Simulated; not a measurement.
# Cr2O2Br2, a composed functional: a self-consistent calculation at fixed positions

Program: an electronic-structure code (development build), plane waves with its own PAW datasets. The cell is strained, with displaced atoms. It was generated, and needn't be a real material.

## Input

Lengths are in Å, energies in eV and positions fractional. Keys for the starting density, mixing and convergence are left out.

```yaml
crystal:
  lattice:
    - [3.964424, 0.028974, -0.14491]
    - [0.024242, 3.273408, 0.022477]
    - [-0.313603, 0.058139, 8.27276]
  atoms:
    - { symbol: Cr, position: [0.225752, 0.25809, 0.094474], spin: 3.0 }
    - { symbol: Cr, position: [0.737428, 0.755208, 0.894734], spin: -3.0 }
    - { symbol: O, position: [0.27034, 0.730635, 0.954242], spin: 0.0 }
    - { symbol: O, position: [0.764888, 0.21367, 0.035805], spin: 0.0 }
    - { symbol: Br, position: [0.251725, 0.736434, 0.330177], spin: 0.0 }
    - { symbol: Br, position: [0.771801, 0.226998, 0.688218], spin: 0.0 }
kpoints:
  mp_grid: { grid: [3, 3, 1], shift: [0, 0, 0] }
magnetization:
  spin_polarized: true
scf:
  occupations: { method: fermi_dirac }
hamiltonian:
  pseudopotentials: { kind: paw }
  xc: { preset: r2scan0, exx: 0.3 }
basis:
  ecutwfc: 500
```

## Result

The hybrid ran on the mesh above. Its free energy and density were then corrected to a 5×6×2 mesh, by adding the change that an r2SCAN run showed between the two meshes.

- Free energy: -13487.9226 eV per cell, -2247.9871 eV per atom (its zero depends on the PAW datasets)
- Valence electrons: 54
- k-points at the start of the run: 5
- Spin: collinear
- Total spin moment of the cell: about 0.0 μB

Electrons near each atom are the smooth valence density's integral over a sphere (radii in Å: Cr 1.40, O 0.95, Br 1.40). The spheres may overlap, only waves up to 11 Å⁻¹ are summed, and the values aren't ionic charges. The spin moments are the program's own, from other spheres that don't overlap.

| Atom | Electrons | Spin moment, μB |
|---|---|---|
| Cr 1 | 13.62 | 2.40 |
| Cr 2 | 13.77 | -2.43 |
| O 3 | 5.82 | 0.00 |
| O 4 | 5.85 | 0.01 |
| Br 5 | 6.16 | -0.03 |
| Br 6 | 6.28 | 0.02 |

Long-wave Fourier components of the smooth valence density, as its integral over the cell times exp(-iG·r), in electrons:

| h k l | d, Å | Re | Im |
|---|---|---|---|
| 0 0 1 | 8.255 | 26.9 | 1.35 |
| 0 0 2 | 4.128 | 10.2 | 1.74 |
| 1 0 0 | 3.956 | 1.15 | 0.10 |
| 1 0 -1 | 3.676 | 16.8 | 1.34 |
| 1 0 1 | 3.468 | -15.3 | -0.97 |
| 0 1 0 | 3.273 | 0.54 | 0.12 |
| 0 1 1 | 3.058 | -7.55 | 0.03 |
| 0 1 -1 | 3.027 | 8.14 | -1.33 |
| 1 0 -2 | 2.969 | 8.66 | 1.42 |
| 1 0 2 | 2.755 | -8.71 | -3.84 |
| 0 0 3 | 2.752 | 5.39 | -0.78 |
| 0 1 2 | 2.583 | -22.6 | -1.28 |
| 0 1 -2 | 2.546 | 22.7 | -0.53 |
| 1 1 0 | 2.541 | -4.48 | -0.52 |

This state isn't known to be the ground state. A hybrid can settle in a wrong state on a partly filled d or f shell, so these values are doubtful.
